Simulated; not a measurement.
# Os2As4, a composed functional: a self-consistent calculation at fixed positions

Program: an electronic-structure code (development build), plane waves with its own PAW datasets. The cell is disordered. It was generated, and needn't be a real material.

## Input

Lengths are in Å, energies in eV and positions fractional. Keys for the starting density, mixing and convergence are left out.

```yaml
crystal:
  lattice:
    - [4.366625, 0.870587, 0.666203]
    - [0.418982, 4.240338, 0.096274]
    - [-1.28296, 0.975049, 5.494554]
  atoms:
    - { symbol: Os, position: [0.546113, 0.874646, 0.422723] }
    - { symbol: Os, position: [0.021802, 0.912916, 0.130051] }
    - { symbol: As, position: [0.956373, 0.049741, 0.662698] }
    - { symbol: As, position: [0.181725, 0.503808, 0.542691] }
    - { symbol: As, position: [0.839966, 0.525542, 0.876731] }
    - { symbol: As, position: [0.463767, 0.07632, 0.890631] }
kpoints:
  mp_grid: { grid: [4, 5, 3], shift: [0.5, 0.5, 0.0] }
magnetization:
  spin_polarized: false
scf:
  occupations: { method: fermi_dirac }
  lower_state_search: "off"
hamiltonian:
  pseudopotentials: { kind: paw }
  xc: { exchange: { rpw86: 0.22, b88: 0.78 }, correlation: lyp }
basis:
  ecutwfc: 420
```

## Result

- Free energy: -42313.2516 eV per cell, -7052.2086 eV per atom (its zero depends on the PAW datasets)
- Energy extrapolated to zero smearing: -42313.1674 eV per cell
- Valence electrons: 92
- k-points at the start of the run: 30
- Spin: not polarised

Electrons near each atom are the smooth valence density's integral over a sphere (radii in Å: Os 1.40, As 1.40). The spheres may overlap, only waves up to 11 Å⁻¹ are summed, and the values aren't ionic charges.

| Atom | Electrons |
|---|---|
| Os 1 | 14.73 |
| Os 2 | 14.87 |
| As 3 | 14.57 |
| As 4 | 14.47 |
| As 5 | 14.42 |
| As 6 | 14.37 |

Long-wave Fourier components of the smooth valence density, as the integral over the cell of the density times exp(-iG·r), in electrons:

| h k l | d, Å | Re | Im |
|---|---|---|---|
| 0 0 1 | 5.617 | -2.65 | 16.0 |
| 1 0 0 | 4.287 | 11.7 | 1.55 |
| 0 1 0 | 4.003 | 16.1 | 7.23 |
| 0 1 1 | 3.599 | 17.0 | -9.51 |
| 1 0 -1 | 3.580 | 6.60 | 4.52 |
| 1 1 0 | 3.502 | -10.9 | 3.38 |
| 1 0 1 | 3.259 | -2.64 | 13.4 |
| 1 1 1 | 3.095 | 1.48 | -11.6 |
| 0 1 -1 | 3.002 | -6.64 | 0.96 |
| 1 1 -1 | 2.863 | -3.21 | -0.26 |
| 0 0 2 | 2.808 | 10.1 | 4.03 |
| 1 -1 0 | 2.564 | -4.54 | 0.88 |
| 0 1 2 | 2.537 | -7.76 | -2.58 |
| 1 -1 -1 | 2.509 | -3.47 | -25.4 |

This state isn't known to be the ground state.
